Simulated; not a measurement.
# Li4In4S8, r2SCAN: a self-consistent calculation at fixed positions

Program: an electronic-structure code (development build), plane waves with its own PAW datasets. The cell is strained, with displaced atoms. It was generated, and needn't be a real material.

## Input

Lengths are in Å, energies in eV and positions fractional. Keys for the starting density, mixing and convergence are left out.

```yaml
crystal:
  lattice:
    - [6.301523, -0.045809, -0.033372]
    - [-0.048731, 6.704617, 0.030614]
    - [-0.041496, 0.035784, 7.857179]
  atoms:
    - { symbol: Li, position: [0.578894, 0.076397, 0.388937] }
    - { symbol: Li, position: [0.594718, 0.584081, 0.105712] }
    - { symbol: Li, position: [0.084025, 0.90616, 0.588526] }
    - { symbol: Li, position: [0.047879, 0.421725, 0.904376] }
    - { symbol: In, position: [0.086525, 0.41419, 0.381894] }
    - { symbol: In, position: [0.051299, 0.912372, 0.104782] }
    - { symbol: In, position: [0.568792, 0.586862, 0.629876] }
    - { symbol: In, position: [0.528208, 0.053313, 0.863801] }
    - { symbol: S, position: [0.198427, 0.57002, 0.119506] }
    - { symbol: S, position: [0.21444, 0.098981, 0.380999] }
    - { symbol: S, position: [0.663688, 0.384004, 0.877625] }
    - { symbol: S, position: [0.689504, 0.913596, 0.630112] }
    - { symbol: S, position: [0.700876, 0.429574, 0.361598] }
    - { symbol: S, position: [0.652867, 0.930965, 0.123198] }
    - { symbol: S, position: [0.184384, 0.574451, 0.641126] }
    - { symbol: S, position: [0.161697, 0.076721, 0.847021] }
kpoints:
  mp_grid: { grid: [3, 3, 3], shift: [0.5, 0.0, 0.0] }
magnetization:
  spin_polarized: false
scf:
  occupations: { method: gaussian, width: 0.0219 }
  lower_state_search: "off"
hamiltonian:
  pseudopotentials: { kind: paw }
  xc: r2scan
basis:
  ecutwfc: 500
```

## Result

- Free energy: -30530.6655 eV per cell, -1908.1666 eV per atom (its zero depends on the PAW datasets)
- Energy extrapolated to zero smearing: -30530.6655 eV per cell
- Valence electrons: 112
- k-points at the start of the run: 14
- Spin: not polarised

Electrons near each atom are the smooth valence density's integral over a sphere (radii in Å: Li 1.40, In 1.40, S 1.32). The spheres may overlap, only waves up to 11 Å⁻¹ are summed, and the values aren't ionic charges.

| Atom | Electrons |
|---|---|
| Li 1 | 3.07 |
| Li 2 | 3.04 |
| Li 3 | 3.08 |
| Li 4 | 3.05 |
| In 5 | 11.74 |
| In 6 | 11.44 |
| In 7 | 11.63 |
| In 8 | 11.84 |
| S 9 | 5.45 |
| S 10 | 5.49 |
| S 11 | 5.50 |
| S 12 | 5.57 |
| S 13 | 5.42 |
| S 14 | 5.47 |
| S 15 | 5.48 |
| S 16 | 5.50 |

Long-wave Fourier components of the smooth valence density, as the integral over the cell of the density times exp(-iG·r), in electrons:

| h k l | d, Å | Re | Im |
|---|---|---|---|
| 0 0 1 | 7.857 | 0.49 | 2.88 |
| 0 1 0 | 6.704 | 0.87 | 0.82 |
| 1 0 0 | 6.301 | -2.24 | -2.69 |
| 0 1 1 | 5.122 | 17.2 | 4.23 |
| 0 1 -1 | 5.077 | 20.6 | -0.84 |
| 1 0 -1 | 4.941 | 7.02 | 20.0 |
| 1 0 1 | 4.890 | -6.68 | -18.9 |
| 1 -1 0 | 4.625 | 0.32 | 0.94 |
| 1 1 0 | 4.558 | -4.27 | -0.91 |
| 1 -1 -1 | 4.010 | -5.43 | -9.29 |
| 1 -1 1 | 3.962 | -3.32 | -9.39 |
| 1 1 -1 | 3.945 | 3.06 | 7.66 |
| 1 1 1 | 3.940 | 7.37 | 8.39 |
| 0 0 2 | 3.928 | 1.62 | 0.10 |

This state isn't known to be the ground state.
